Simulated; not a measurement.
# KB2O5Cu, PBE: a self-consistent calculation at fixed positions

Program: an electronic-structure code (development build), plane waves with its own PAW datasets. The cell is a known structure type with other elements put in, then strained and with its atoms displaced. It was generated, and needn't be a real material.

## Input

Lengths are in Å, energies in eV and positions fractional. Keys for the starting density, mixing and convergence are left out.

```yaml
crystal:
  lattice:
    - [3.224333, 4.53562, 0.026382]
    - [3.189154, -4.510727, -0.012466]
    - [0.411574, -0.015105, -3.894431]
  atoms:
    - { symbol: K, position: [0.998586, 0.996098, 0.998127] }
    - { symbol: B, position: [0.492745, 0.874722, 0.611343] }
    - { symbol: B, position: [0.132365, 0.516037, 0.398436] }
    - { symbol: O, position: [0.23914, 0.760772, 0.503023] }
    - { symbol: O, position: [0.5457, 0.0893, 0.759936] }
    - { symbol: O, position: [0.912005, 0.453358, 0.24997] }
    - { symbol: O, position: [0.664028, 0.766018, 0.538988] }
    - { symbol: O, position: [0.239209, 0.332075, 0.45662] }
    - { symbol: Cu, position: [0.589474, 0.40695, 0.505227] }
kpoints:
  mp_grid: { grid: [4, 4, 5], shift: [0.5, 0.5, 0.0] }
magnetization:
  spin_polarized: false
scf:
  occupations: { method: fermi_dirac }
  lower_state_search: "off"
hamiltonian:
  pseudopotentials: { kind: paw }
  xc: pbe
basis:
  ecutwfc: 420
```

## Result

- Free energy: -11315.3597 eV per cell, -1257.2622 eV per atom (its zero depends on the PAW datasets)
- Energy extrapolated to zero smearing: -11315.3465 eV per cell
- Valence electrons: 64
- k-points at the start of the run: 40
- Spin: not polarised

Electrons near each atom are the smooth valence density's integral over a sphere (radii in Å: K 1.40, B 1.15, O 0.95, Cu 1.40). The spheres may overlap, only waves up to 11 Å⁻¹ are summed, and the values aren't ionic charges.

| Atom | Electrons |
|---|---|
| K 1 | 7.87 |
| B 2 | 5.69 |
| B 3 | 5.61 |
| O 4 | 5.99 |
| O 5 | 5.87 |
| O 6 | 5.83 |
| O 7 | 5.87 |
| O 8 | 5.83 |
| Cu 9 | 19.16 |

Long-wave Fourier components of the smooth valence density, as its integral over the cell times exp(-iG·r), in electrons:

| h k l | d, Å | Re | Im |
|---|---|---|---|
| 1 0 0 | 5.235 | -10.5 | 5.69 |
| 0 1 0 | 5.192 | -9.96 | -5.86 |
| 1 -1 0 | 4.523 | 3.81 | -10.1 |
| 0 0 1 | 3.895 | -26.9 | 0.62 |
| 0 1 1 | 3.258 | 18.4 | 12.3 |
| 1 0 1 | 3.251 | 17.9 | -12.5 |
| 1 1 0 | 3.190 | 8.56 | 0.65 |
| 1 0 -1 | 3.012 | 20.6 | 8.76 |
| 0 1 -1 | 2.991 | 20.3 | -7.72 |
| 1 -1 -1 | 2.964 | -2.92 | 7.23 |
| 1 -1 1 | 2.939 | -2.01 | 7.27 |
| 2 -1 0 | 2.735 | 6.33 | 13.2 |
| 1 -2 0 | 2.717 | 7.12 | 13.4 |
| 2 0 0 | 2.617 | 6.25 | -16.2 |

This state isn't known to be the ground state.
